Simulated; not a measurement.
# W2O4, LDA: a self-consistent calculation at fixed positions

Program: an electronic-structure code (development build), plane waves with its own PAW datasets. The cell is a known structure type with other elements put in, at an estimated volume. It was generated, and needn't be a real material.

## Input

Lengths are in Å, energies in eV and positions fractional. Keys for the starting density, mixing and convergence are left out.

```yaml
crystal:
  lattice:
    - [4.59479257, 0.0, 0.0]
    - [0.0, 4.59479257, 0.0]
    - [0.0, 0.0, 3.0203946]
  atoms:
    - { symbol: W, position: [0.0, 0.0, 0.0], spin: 1.0 }
    - { symbol: W, position: [0.5, 0.5, 0.5], spin: 1.0 }
    - { symbol: O, position: [0.304, 0.304, 0.0] }
    - { symbol: O, position: [0.696, 0.696, 0.0] }
    - { symbol: O, position: [0.804, 0.196, 0.5] }
    - { symbol: O, position: [0.196, 0.804, 0.5] }
kpoints:
  mp_grid: { grid: [4, 4, 6], shift: [0.5, 0.5, 0.5] }
magnetization:
  spin_polarized: true
scf:
  occupations: { method: fermi_dirac }
hamiltonian:
  pseudopotentials: { kind: paw }
  xc: lda
basis:
  ecutwfc: 420
```

## Result

- Free energy: -22481.3078 eV per cell, -3746.8846 eV per atom (its zero depends on the PAW datasets)
- Energy extrapolated to zero smearing: -22481.2424 eV per cell
- Valence electrons: 52
- k-points at the start of the run: 9
- Spin: collinear, with every site's spin moment under 0.01 μB

Electrons near each atom are the smooth valence density's integral over a sphere (radii in Å: W 1.40, O 0.95). The spheres may overlap, only waves up to 11 Å⁻¹ are summed, and the values aren't ionic charges.

| Atom | Electrons |
|---|---|
| W 1 | 13.33 |
| W 2 | 13.33 |
| O 3 | 5.86 |
| O 4 | 5.86 |
| O 5 | 5.86 |
| O 6 | 5.86 |

Long-wave Fourier components of the smooth valence density, as its integral over the cell times exp(-iG·r), in electrons:

| h k l | d, Å | Re | Im |
|---|---|---|---|
| 1 1 0 | 3.249 | 17.7 | 0.00 |
| 1 -1 0 | 3.249 | 17.7 | 0.00 |
| 0 1 1 | 2.524 | 6.61 | 0.00 |
| 0 1 -1 | 2.524 | 6.61 | 0.00 |
| 1 0 1 | 2.524 | 6.61 | 0.00 |
| 1 0 -1 | 2.524 | 6.61 | 0.00 |
| 0 2 0 | 2.297 | -0.89 | 0.00 |
| 2 0 0 | 2.297 | -0.89 | 0.00 |
| 1 1 1 | 2.212 | -12.1 | 0.00 |
| 1 1 -1 | 2.212 | -12.1 | 0.00 |
| 1 -1 1 | 2.212 | 12.1 | 0.00 |
| 1 -1 -1 | 2.212 | 12.1 | 0.00 |
| 1 2 0 | 2.055 | 7.47 | 0.00 |
| 1 -2 0 | 2.055 | -7.47 | 0.00 |

This state isn't known to be the ground state.
